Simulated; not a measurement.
# HoP, PBE: a self-consistent calculation at fixed positions

Program: an electronic-structure code (development build), plane waves with its own PAW datasets. The cell is a known structure type with other elements put in, then strained and with its atoms displaced. It was generated, and needn't be a real material.

## Input

Lengths are in Å, energies in eV and positions fractional. Keys for the starting density, mixing and convergence are left out.

```yaml
crystal:
  lattice:
    - [0.027199, 2.792917, 2.692532]
    - [2.716404, 0.053261, 2.66647]
    - [2.850323, 2.900774, -0.080658]
  atoms:
    - { symbol: Ho, position: [0.064841, 0.006722, 0.997125] }
    - { symbol: P, position: [0.469557, 0.523816, 0.522267] }
kpoints:
  mp_grid: { grid: [6, 6, 5], shift: [0.5, 0.5, 0.5] }
magnetization:
  spin_polarized: false
scf:
  occupations: { method: fermi_dirac }
  lower_state_search: "off"
hamiltonian:
  pseudopotentials: { kind: paw }
  xc: pbe
basis:
  ecutwfc: 420
```

## Result

- Free energy: -12075.0265 eV per cell, -6037.5133 eV per atom (its zero depends on the PAW datasets)
- Energy extrapolated to zero smearing: -12074.7100 eV per cell
- Valence electrons: 26
- k-points at the start of the run: 90
- Spin: not polarised

Electrons near each atom are the smooth valence density's integral over a sphere (radii in Å: Ho 1.40, P 1.39). The spheres may overlap, only waves up to 11 Å⁻¹ are summed, and the values aren't ionic charges.

| Atom | Electrons |
|---|---|
| Ho 1 | 19.07 |
| P 2 | 4.69 |

Long-wave Fourier components of the smooth valence density, as its integral over the cell times exp(-iG·r), in electrons:

| h k l | d, Å | Re | Im |
|---|---|---|---|
| 0 0 1 | 3.321 | 12.2 | 0.59 |
| 1 1 1 | 3.192 | 10.7 | -5.73 |
| 1 0 0 | 3.156 | 10.9 | -5.99 |
| 0 1 0 | 3.115 | 11.9 | -0.29 |
| 1 0 1 | 2.816 | 13.6 | -4.81 |
| 0 1 1 | 2.765 | 14.2 | -0.76 |
| 1 1 0 | 2.718 | 12.8 | -5.37 |
| 1 1 2 | 2.032 | 9.06 | -3.92 |
| 1 0 -1 | 1.976 | 8.63 | -3.71 |
| 0 1 -1 | 1.974 | 9.44 | -0.54 |
| 2 1 1 | 1.938 | 6.23 | -6.67 |
| 1 -1 0 | 1.919 | 8.51 | -3.10 |
| 1 2 1 | 1.902 | 7.98 | -4.04 |
| 1 0 2 | 1.732 | 7.27 | -2.79 |

This state isn't known to be the ground state.
